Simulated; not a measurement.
# K4O4Ag4, PBE: a self-consistent calculation at fixed positions

Program: an electronic-structure code (development build), plane waves with its own PAW datasets. The cell is strained, with displaced atoms. It was generated, and needn't be a real material.

## Input

Lengths are in Å, energies in eV and positions fractional. Keys for the starting density, mixing and convergence are left out.

```yaml
crystal:
  lattice:
    - [-0.006328, 0.013067, 5.352944]
    - [4.837524, -4.857931, 2.658853]
    - [4.839728, 4.853807, -2.670349]
  atoms:
    - { symbol: K, position: [0.752248, 0.176133, 0.166596] }
    - { symbol: K, position: [0.052615, 0.171201, 0.82014] }
    - { symbol: K, position: [0.761057, 0.829481, 0.828459] }
    - { symbol: K, position: [0.420248, 0.822792, 0.179876] }
    - { symbol: O, position: [0.248885, 0.211577, 0.188598] }
    - { symbol: O, position: [0.544457, 0.201307, 0.800475] }
    - { symbol: O, position: [0.248487, 0.794807, 0.795565] }
    - { symbol: O, position: [0.938299, 0.809329, 0.190611] }
    - { symbol: Ag, position: [0.412582, 0.208477, 0.491457] }
    - { symbol: Ag, position: [0.396372, 0.496222, 0.790756] }
    - { symbol: Ag, position: [0.100135, 0.796368, 0.497567] }
    - { symbol: Ag, position: [0.109979, 0.504757, 0.1905] }
kpoints:
  mp_grid: { grid: [4, 3, 3], shift: [0.5, 0.0, 0.0] }
magnetization:
  spin_polarized: false
scf:
  occupations: { method: fermi_dirac }
  lower_state_search: "off"
hamiltonian:
  pseudopotentials: { kind: paw }
  xc: pbe
basis:
  ecutwfc: 420
```

## Result

- Free energy: -38782.4480 eV per cell, -3231.8707 eV per atom (its zero depends on the PAW datasets)
- Energy extrapolated to zero smearing: -38782.4479 eV per cell
- Valence electrons: 136
- k-points at the start of the run: 18
- Spin: not polarised

Electrons near each atom are the smooth valence density's integral over a sphere (radii in Å: K 1.40, O 0.95, Ag 1.40). The spheres may overlap, only waves up to 11 Å⁻¹ are summed, and the values aren't ionic charges.

| Atom | Electrons |
|---|---|
| K 1 | 7.93 |
| K 2 | 7.93 |
| K 3 | 7.93 |
| K 4 | 7.91 |
| O 5 | 5.61 |
| O 6 | 5.61 |
| O 7 | 5.61 |
| O 8 | 5.60 |
| Ag 9 | 18.14 |
| Ag 10 | 18.25 |
| Ag 11 | 18.18 |
| Ag 12 | 18.22 |

Long-wave Fourier components of the smooth valence density, as the integral over the cell of the density times exp(-iG·r), in electrons:

| h k l | d, Å | Re | Im |
|---|---|---|---|
| 0 1 0 | 6.862 | -3.97 | -0.22 |
| 0 0 1 | 6.857 | -1.91 | -0.14 |
| 0 1 -1 | 4.862 | -11.0 | 0.21 |
| 0 1 1 | 4.839 | -10.3 | -0.74 |
| 1 0 0 | 4.699 | -0.17 | -36.6 |
| 1 0 -1 | 4.689 | 3.72 | 34.6 |
| 1 1 -1 | 4.680 | -2.23 | -37.7 |
| 1 1 0 | 4.679 | 3.14 | 42.2 |
| 0 2 0 | 3.431 | -24.9 | 1.36 |
| 0 0 2 | 3.428 | -22.9 | -2.07 |
| 1 -1 0 | 3.383 | 0.02 | -7.65 |
| 1 0 1 | 3.378 | 1.41 | -7.57 |
| 1 -1 -1 | 3.375 | 0.40 | 10.2 |
| 1 1 -2 | 3.367 | -2.31 | -7.10 |

This state isn't known to be the ground state.
